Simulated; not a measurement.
# FeF6Rb2Na, r2SCAN: a self-consistent calculation at fixed positions

Program: an electronic-structure code (development build), plane waves with its own PAW datasets. The cell is strained, with displaced atoms. It was generated, and needn't be a real material.

## Input

Lengths are in Å, energies in eV and positions fractional. Keys for the starting density, mixing and convergence are left out.

```yaml
crystal:
  lattice:
    - [-0.035452, 4.140443, 4.237857]
    - [4.355517, -0.078447, 4.280852]
    - [4.323807, 4.151728, -0.046737]
  atoms:
    - { symbol: Fe, position: [0.001731, 0.977536, 0.023595] }
    - { symbol: F, position: [0.782283, 0.2278, 0.22302] }
    - { symbol: F, position: [0.248214, 0.74438, 0.249825] }
    - { symbol: F, position: [0.204259, 0.793882, 0.755385] }
    - { symbol: F, position: [0.703832, 0.211071, 0.844637] }
    - { symbol: F, position: [0.234059, 0.263431, 0.733019] }
    - { symbol: F, position: [0.774391, 0.747289, 0.226688] }
    - { symbol: Rb, position: [0.223739, 0.271282, 0.286157] }
    - { symbol: Rb, position: [0.76531, 0.741952, 0.747576] }
    - { symbol: Na, position: [0.521936, 0.502358, 0.506097] }
kpoints:
  mp_grid: { grid: [4, 4, 4], shift: [0.5, 0.5, 0.0] }
magnetization:
  spin_polarized: false
scf:
  occupations: { method: gaussian, width: 0.0292 }
  lower_state_search: "off"
hamiltonian:
  pseudopotentials: { kind: paw }
  xc: r2scan
basis:
  ecutwfc: 500
```

## Result

- Free energy: -17397.4608 eV per cell, -1739.7461 eV per atom (its zero depends on the PAW datasets)
- Energy extrapolated to zero smearing: -17397.4518 eV per cell
- Valence electrons: 85
- k-points at the start of the run: 32
- Spin: not polarised

Electrons near each atom are the smooth valence density's integral over a sphere (radii in Å: Fe 1.40, F 0.96, Rb 1.40, Na 1.40). The spheres may overlap, only waves up to 11 Å⁻¹ are summed, and the values aren't ionic charges.

| Atom | Electrons |
|---|---|
| Fe 1 | 15.66 |
| F 2 | 6.70 |
| F 3 | 6.70 |
| F 4 | 6.70 |
| F 5 | 6.70 |
| F 6 | 6.68 |
| F 7 | 6.72 |
| Rb 8 | 7.48 |
| Rb 9 | 7.47 |
| Na 10 | 8.46 |

Long-wave Fourier components of the smooth valence density, as its integral over the cell times exp(-iG·r), in electrons:

| h k l | d, Å | Re | Im |
|---|---|---|---|
| 0 1 0 | 4.994 | 7.89 | 2.03 |
| 0 0 1 | 4.945 | 9.38 | -2.48 |
| 1 0 0 | 4.926 | 10.6 | 0.74 |
| 1 1 1 | 4.872 | 9.23 | 1.16 |
| 0 1 1 | 4.357 | 21.9 | 0.45 |
| 1 1 0 | 4.282 | 20.2 | 4.61 |
| 1 0 1 | 4.184 | 21.0 | 1.92 |
| 1 0 -1 | 3.056 | 13.8 | 8.40 |
| 1 2 1 | 3.052 | 15.2 | 0.13 |
| 1 -1 0 | 3.042 | 15.9 | -3.04 |
| 0 1 -1 | 3.025 | 16.6 | -0.13 |
| 1 1 2 | 2.994 | 15.6 | -1.11 |
| 2 1 1 | 2.961 | 14.7 | -4.19 |
| 0 2 1 | 2.629 | -1.15 | 1.73 |

This state isn't known to be the ground state.
